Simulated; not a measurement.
# Se6Cr4, RPBE +U: a self-consistent calculation at fixed positions

Program: an electronic-structure code (development build), plane waves with its own PAW datasets. The cell is a known structure type with other elements put in, then strained and with its atoms displaced. It was generated, and needn't be a real material.

## Input

Lengths are in Å, energies in eV and positions fractional. Keys for the starting density, mixing and convergence are left out.

```yaml
crystal:
  lattice:
    - [-0.013572, 6.595333, -0.018177]
    - [5.863992, -3.309443, -0.033307]
    - [3.837662, 0.009304, -6.219068]
  atoms:
    - { symbol: Se, position: [0.789748, 0.369428, 0.967529], spin: 0.0 }
    - { symbol: Se, position: [0.581905, 0.371699, 0.471578], spin: 0.0 }
    - { symbol: Se, position: [0.088866, 0.034267, 0.008102], spin: 0.0 }
    - { symbol: Se, position: [0.954443, 0.004901, 0.495106], spin: 0.0 }
    - { symbol: Se, position: [0.407516, 0.654566, 0.972219], spin: 0.0 }
    - { symbol: Se, position: [0.274155, 0.699427, 0.50027], spin: 0.0 }
    - { symbol: Cr, position: [0.465431, 0.107083, 0.867242], spin: 3.0 }
    - { symbol: Cr, position: [0.662635, 0.119235, 0.383405], spin: -3.0 }
    - { symbol: Cr, position: [0.114182, 0.440208, 0.83291], spin: 3.0 }
    - { symbol: Cr, position: [0.347174, 0.462601, 0.362042], spin: -3.0 }
kpoints:
  mp_grid: { grid: [4, 4, 3], shift: [0.5, 0.5, 0.5] }
magnetization:
  spin_polarized: true
scf:
  occupations: { method: fermi_dirac, width: 0.1164 }
hamiltonian:
  pseudopotentials: { kind: paw }
  xc: rpbe
  hubbard:
    projectors: all-electron-ortho-atomic
    sites: [{ species: Cr, l: d, u_eff: 2.96 }]
    double_counting: amf
basis:
  ecutwfc: 420
```

## Result

- Free energy: -46381.3083 eV per cell, -4638.1308 eV per atom (its zero depends on the PAW datasets)
- Energy extrapolated to zero smearing: -46381.2150 eV per cell
- Valence electrons: 152
- k-points at the start of the run: 24
- Spin: collinear
- Total spin moment of the cell: about -0.8 μB

Electrons near each atom are the smooth valence density's integral over a sphere (radii in Å: Se 1.40, Cr 1.40). The spheres may overlap, only waves up to 11 Å⁻¹ are summed, and the values aren't ionic charges. The spin moments are the program's own, from other spheres that don't overlap.

| Atom | Electrons | Spin moment, μB |
|---|---|---|
| Se 1 | 15.39 | 0.02 |
| Se 2 | 15.66 | 0.00 |
| Se 3 | 15.04 | 0.09 |
| Se 4 | 14.95 | -0.08 |
| Se 5 | 15.14 | 0.03 |
| Se 6 | 15.43 | 0.00 |
| Cr 7 | 13.19 | 0.09 |
| Cr 8 | 13.24 | -0.20 |
| Cr 9 | 14.16 | -0.07 |
| Cr 10 | 13.76 | -0.47 |

Long-wave Fourier components of the smooth valence density, as the integral over the cell of the density times exp(-iG·r), in electrons:

| h k l | d, Å | Re | Im |
|---|---|---|---|
| 0 0 1 | 6.191 | -3.02 | 3.96 |
| 0 1 1 | 5.580 | -2.01 | -6.41 |
| 1 -1 0 | 5.509 | -10.1 | 12.4 |
| 1 0 0 | 5.477 | -13.1 | -14.7 |
| 0 1 0 | 4.962 | -8.29 | -21.3 |
| 1 0 1 | 4.888 | 17.4 | 2.83 |
| 1 -1 -1 | 4.879 | -9.91 | 10.0 |
| 0 1 2 | 3.632 | 26.9 | -7.84 |
| 1 -1 1 | 3.626 | -4.87 | -14.8 |
| 1 0 -1 | 3.604 | 2.20 | -12.0 |
| 1 -2 -1 | 3.366 | 6.18 | -54.5 |
| 1 1 1 | 3.354 | -12.8 | -57.5 |
| 2 -1 0 | 3.298 | 45.9 | -3.74 |
| 0 1 -1 | 3.142 | -1.23 | -1.13 |

This state isn't known to be the ground state.
